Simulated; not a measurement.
# O4Cu4Li4, PBE +U: a self-consistent calculation at fixed positions

Program: an electronic-structure code (development build), plane waves with its own PAW datasets. The cell matches entry 1536947 of the Crystallography Open Database, at 0.966 times its volume per atom.

## Input

Lengths are in Å, energies in eV and positions fractional. Keys for the starting density, mixing and convergence are left out.

```yaml
crystal:
  lattice:
    - [-4.20804463, 4.20804463, 1.88259831]
    - [4.20804463, -4.20804463, 1.88259831]
    - [4.20804463, 4.20804463, -1.88259831]
  atoms:
    - { symbol: O, position: [0.0, 0.3071, 0.3071] }
    - { symbol: O, position: [0.3071, 0.0, 0.3071] }
    - { symbol: O, position: [0.0, 0.6929, 0.6929] }
    - { symbol: O, position: [0.6929, 0.0, 0.6929] }
    - { symbol: Cu, position: [0.1569, 0.1569, 0.3138] }
    - { symbol: Cu, position: [0.1569, 0.8431, 0.0] }
    - { symbol: Cu, position: [0.8431, 0.8431, 0.6862] }
    - { symbol: Cu, position: [0.8431, 0.1569, 0.0] }
    - { symbol: Li, position: [0.1376, 0.5, 0.6376] }
    - { symbol: Li, position: [0.5, 0.8624, 0.3624] }
    - { symbol: Li, position: [0.8624, 0.5, 0.3624] }
    - { symbol: Li, position: [0.5, 0.1376, 0.6376] }
kpoints:
  mp_grid: { grid: [5, 5, 3], shift: [0.5, 0.5, 0.5] }
magnetization:
  spin_polarized: true
scf:
  occupations: { method: gaussian, width: 0.0783 }
hamiltonian:
  pseudopotentials: { kind: paw }
  xc: pbe
  hubbard:
    projectors: all-electron-ortho-atomic
    sites: [{ species: Cu, l: d, u_eff: 1.63 }]
basis:
  ecutwfc: 420
```

## Result

- Free energy: -29592.5062 eV per cell, -2466.0422 eV per atom (its zero depends on the PAW datasets)
- Energy extrapolated to zero smearing: -29592.5062 eV per cell
- Valence electrons: 112
- k-points at the start of the run: 24
- Spin: collinear, with every site's spin moment under 0.01 μB

Electrons near each atom are the smooth valence density's integral over a sphere (radii in Å: O 0.95, Cu 1.40, Li 1.40). The spheres may overlap, only waves up to 11 Å⁻¹ are summed, and the values aren't ionic charges.

| Atom | Electrons |
|---|---|
| O 1 | 5.75 |
| O 2 | 5.75 |
| O 3 | 5.75 |
| O 4 | 5.75 |
| Cu 5 | 19.19 |
| Cu 6 | 19.19 |
| Cu 7 | 19.19 |
| Cu 8 | 19.19 |
| Li 9 | 3.81 |
| Li 10 | 3.81 |
| Li 11 | 3.81 |
| Li 12 | 3.81 |

Long-wave Fourier components of the smooth valence density, as its integral over the cell times exp(-iG·r), in electrons:

| h k l | d, Å | Re | Im |
|---|---|---|---|
| 0 0 1 | 5.951 | 6.90 | 0.00 |
| 1 -1 0 | 5.951 | 6.90 | 0.00 |
| 1 -1 1 | 4.208 | -19.2 | 0.00 |
| 1 -1 -1 | 4.208 | -19.2 | 0.00 |
| 0 1 0 | 3.437 | 38.8 | 0.00 |
| 0 1 -1 | 3.437 | 38.8 | 0.00 |
| 1 0 0 | 3.437 | 38.8 | 0.00 |
| 1 0 -1 | 3.437 | 38.8 | 0.00 |
| 0 0 2 | 2.975 | -5.63 | 0.00 |
| 2 -2 0 | 2.975 | -5.63 | 0.00 |
| 0 1 1 | 2.662 | -18.0 | 0.00 |
| 0 1 -2 | 2.662 | -18.0 | 0.00 |
| 1 0 1 | 2.662 | -18.0 | 0.00 |
| 1 0 -2 | 2.662 | -18.0 | 0.00 |

This state isn't known to be the ground state.
